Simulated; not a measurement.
# Ni2InZr, r2SCAN: a self-consistent calculation at fixed positions

Program: an electronic-structure code (development build), plane waves with its own PAW datasets. The cell is a known structure type with other elements put in, then strained and with its atoms displaced. It was generated, and needn't be a real material.

## Input

Lengths are in Å, energies in eV and positions fractional. Keys for the starting density, mixing and convergence are left out.

```yaml
crystal:
  lattice:
    - [-0.090996, 3.113556, 3.073006]
    - [3.039988, -0.051711, 3.03372]
    - [3.077883, 3.112166, -0.089606]
  atoms:
    - { symbol: Ni, position: [0.268411, 0.20942, 0.189089] }
    - { symbol: Ni, position: [0.797468, 0.844199, 0.694989] }
    - { symbol: In, position: [0.907772, 0.944395, 0.093612] }
    - { symbol: Zr, position: [0.437544, 0.522931, 0.526476] }
kpoints:
  mp_grid: { grid: [5, 5, 5], shift: [0.0, 0.5, 0.0] }
magnetization:
  spin_polarized: false
scf:
  occupations: { method: gaussian, width: 0.0195 }
  lower_state_search: "off"
hamiltonian:
  pseudopotentials: { kind: paw }
  xc: r2scan
basis:
  ecutwfc: 500
```

## Result

- Free energy: -21497.0352 eV per cell, -5374.2588 eV per atom (its zero depends on the PAW datasets)
- Energy extrapolated to zero smearing: -21497.0348 eV per cell
- Valence electrons: 61
- k-points at the start of the run: 63
- Spin: not polarised

Electrons near each atom are the smooth valence density's integral over a sphere (radii in Å: Ni 1.38, In 1.40, Zr 1.40). The spheres may overlap, only waves up to 11 Å⁻¹ are summed, and the values aren't ionic charges.

| Atom | Electrons |
|---|---|
| Ni 1 | 18.04 |
| Ni 2 | 18.23 |
| In 3 | 12.08 |
| Zr 4 | 10.29 |

Long-wave Fourier components of the smooth valence density, as the integral over the cell of the density times exp(-iG·r), in electrons:

| h k l | d, Å | Re | Im |
|---|---|---|---|
| 1 0 0 | 3.646 | 3.37 | 1.51 |
| 0 0 1 | 3.644 | 0.73 | -3.50 |
| 0 1 0 | 3.584 | 13.2 | 1.99 |
| 1 1 1 | 3.505 | -13.8 | 2.47 |
| 1 0 1 | 3.138 | -13.5 | -3.01 |
| 0 1 1 | 3.102 | -11.2 | -8.65 |
| 1 1 0 | 3.096 | -11.9 | 16.7 |
| 1 0 -1 | 2.239 | 24.6 | -5.30 |
| 1 -1 0 | 2.226 | 30.1 | 2.32 |
| 0 1 -1 | 2.223 | 25.0 | -6.16 |
| 1 1 2 | 2.187 | 26.9 | 5.01 |
| 2 1 1 | 2.186 | 24.3 | 1.97 |
| 1 2 1 | 2.147 | 20.2 | 0.81 |
| 1 -1 -1 | 1.900 | 7.19 | -1.37 |

This state isn't known to be the ground state. Spin polarisation was switched off, and a magnetic state may lie much lower.
